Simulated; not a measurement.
# F6PtMn, PBE +U: a self-consistent calculation at fixed positions

Program: an electronic-structure code (development build), plane waves with its own PAW datasets. The cell is strained, with displaced atoms. It was generated, and needn't be a real material.

## Input

Lengths are in Å, energies in eV and positions fractional. Keys for the starting density, mixing and convergence are left out.

```yaml
crystal:
  lattice:
    - [5.143543, -0.012501, 0.006475]
    - [-2.582598, 4.465487, -0.014772]
    - [0.013251, -2.985233, 4.810913]
  atoms:
    - { symbol: F, position: [0.24778, 0.895893, 0.764332] }
    - { symbol: F, position: [0.87269, 0.117888, 0.759402] }
    - { symbol: F, position: [0.646419, 0.519234, 0.752343] }
    - { symbol: F, position: [0.771976, 0.12081, 0.251557] }
    - { symbol: F, position: [0.139477, 0.892224, 0.241914] }
    - { symbol: F, position: [0.347634, 0.473174, 0.239083] }
    - { symbol: Pt, position: [0.998483, 0.98635, 0.997017] }
    - { symbol: Mn, position: [0.49991, 0.001082, 0.501397] }
kpoints:
  mp_grid: { grid: [4, 5, 4], shift: [0.5, 0.0, 0.0] }
magnetization:
  spin_polarized: true
scf:
  occupations: { method: gaussian, width: 0.0226 }
hamiltonian:
  pseudopotentials: { kind: paw }
  xc: pbe
  hubbard:
    projectors: all-electron-ortho-atomic
    sites: [{ species: Mn, l: d, u_eff: 4.01 }]
    double_counting: amf
basis:
  ecutwfc: 420
```

## Result

- Free energy: -21270.9889 eV per cell, -2658.8736 eV per atom (its zero depends on the PAW datasets)
- Energy extrapolated to zero smearing: -21270.9889 eV per cell
- Valence electrons: 75
- k-points at the start of the run: 40
- Spin: collinear
- Total spin moment of the cell: about 1.0 μB

Electrons near each atom are the smooth valence density's integral over a sphere (radii in Å: F 0.96, Pt 1.40, Mn 1.40). The spheres may overlap, only waves up to 11 Å⁻¹ are summed, and the values aren't ionic charges. The spin moments are the program's own, from other spheres that don't overlap.

| Atom | Electrons | Spin moment, μB |
|---|---|---|
| F 1 | 6.76 | 0.00 |
| F 2 | 6.71 | 0.00 |
| F 3 | 6.77 | 0.00 |
| F 4 | 6.73 | 0.00 |
| F 5 | 6.75 | 0.00 |
| F 6 | 6.74 | 0.00 |
| Pt 7 | 17.68 | 0.07 |
| Mn 8 | 14.27 | 0.76 |

Eigenvalues of the Hubbard occupation matrices (spin up; spin down):

- Mn 8 3d: 0.07 0.07 0.95 0.96 1.00; 0.04 0.07 0.07 0.99 1.00

Long-wave Fourier components of the smooth valence density, as its integral over the cell times exp(-iG·r), in electrons:

| h k l | d, Å | Re | Im |
|---|---|---|---|
| 0 0 1 | 4.803 | 3.44 | 0.35 |
| 0 1 -1 | 4.266 | 3.53 | 1.04 |
| 1 -1 0 | 4.259 | 3.04 | -1.05 |
| 1 0 0 | 4.248 | 3.29 | -0.39 |
| 1 -1 1 | 3.803 | 30.3 | -0.98 |
| 1 0 -1 | 3.784 | 30.7 | -0.27 |
| 0 1 0 | 3.783 | 30.2 | -0.07 |
| 0 1 -2 | 2.809 | 14.2 | 0.13 |
| 1 0 1 | 2.798 | 14.1 | -1.05 |
| 1 -1 -1 | 2.797 | 14.3 | -0.94 |
| 1 -2 1 | 2.579 | 5.94 | -1.42 |
| 2 -1 0 | 2.572 | 4.40 | 0.42 |
| 1 1 -1 | 2.568 | 4.91 | 0.90 |
| 1 -1 2 | 2.427 | -1.63 | -1.17 |

This state isn't known to be the ground state.
